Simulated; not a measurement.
# Sr2F2Ni2P2, r2SCAN: a self-consistent calculation at fixed positions

Program: an electronic-structure code (development build), plane waves with its own PAW datasets. The cell is a known structure type with other elements put in, at an estimated volume. It was generated, and needn't be a real material.

## Input

Lengths are in Å, energies in eV and positions fractional. Keys for the starting density, mixing and convergence are left out.

```yaml
crystal:
  lattice:
    - [3.96856593, 0.0, 0.0]
    - [0.0, 3.96856593, 0.0]
    - [0.0, 0.0, 8.87062149]
  atoms:
    - { symbol: Sr, position: [0.25, 0.25, 0.3424] }
    - { symbol: Sr, position: [0.75, 0.75, 0.6576] }
    - { symbol: F, position: [0.25, 0.75, 0.5] }
    - { symbol: F, position: [0.75, 0.25, 0.5] }
    - { symbol: Ni, position: [0.25, 0.75, 0.0] }
    - { symbol: Ni, position: [0.75, 0.25, 0.0] }
    - { symbol: P, position: [0.75, 0.75, 0.1642] }
    - { symbol: P, position: [0.25, 0.25, 0.8358] }
kpoints:
  mp_grid: { grid: [5, 5, 2], shift: [0.0, 0.0, 0.5] }
magnetization:
  spin_polarized: true
scf:
  occupations: { method: methfessel_paxton, width: 0.0536 }
hamiltonian:
  pseudopotentials: { kind: paw }
  xc: r2scan
basis:
  ecutwfc: 500
```

## Result

- Free energy: -21948.6280 eV per cell, -2743.5785 eV per atom (its zero depends on the PAW datasets)
- Energy extrapolated to zero smearing: -21948.6281 eV per cell
- Valence electrons: 80
- k-points at the start of the run: 6
- Spin: collinear
- Total spin moment of the cell: about 2.6 μB

Electrons near each atom are the smooth valence density's integral over a sphere (radii in Å: Sr 1.40, F 0.96, Ni 1.38, P 1.39). The spheres may overlap, only waves up to 11 Å⁻¹ are summed, and the values aren't ionic charges. The spin moments are the program's own, from other spheres that don't overlap.

| Atom | Electrons | Spin moment, μB |
|---|---|---|
| Sr 1 | 8.09 | 0.01 |
| Sr 2 | 8.09 | 0.01 |
| F 3 | 6.78 | 0.01 |
| F 4 | 6.78 | 0.01 |
| Ni 5 | 17.45 | 0.91 |
| Ni 6 | 17.45 | 0.91 |
| P 7 | 4.51 | 0.20 |
| P 8 | 4.51 | 0.20 |

Long-wave Fourier components of the smooth valence density, as its integral over the cell times exp(-iG·r), in electrons:

| h k l | d, Å | Re | Im |
|---|---|---|---|
| 0 0 1 | 8.871 | 15.9 | 0.00 |
| 0 0 2 | 4.435 | 35.6 | 0.00 |
| 0 1 1 | 3.623 | -5.10 | 0.00 |
| 0 1 -1 | 3.623 | 5.10 | 0.00 |
| 1 0 1 | 3.623 | -5.10 | 0.00 |
| 1 0 -1 | 3.623 | 5.10 | 0.00 |
| 0 1 2 | 2.958 | 11.4 | 0.00 |
| 0 1 -2 | 2.958 | -11.4 | 0.00 |
| 1 0 2 | 2.958 | 11.4 | 0.00 |
| 1 0 -2 | 2.958 | -11.4 | 0.00 |
| 0 0 3 | 2.957 | 21.5 | 0.00 |
| 1 1 0 | 2.806 | 25.4 | 0.00 |
| 1 -1 0 | 2.806 | -25.4 | 0.00 |
| 1 1 1 | 2.675 | 18.3 | 0.00 |

This state isn't known to be the ground state.
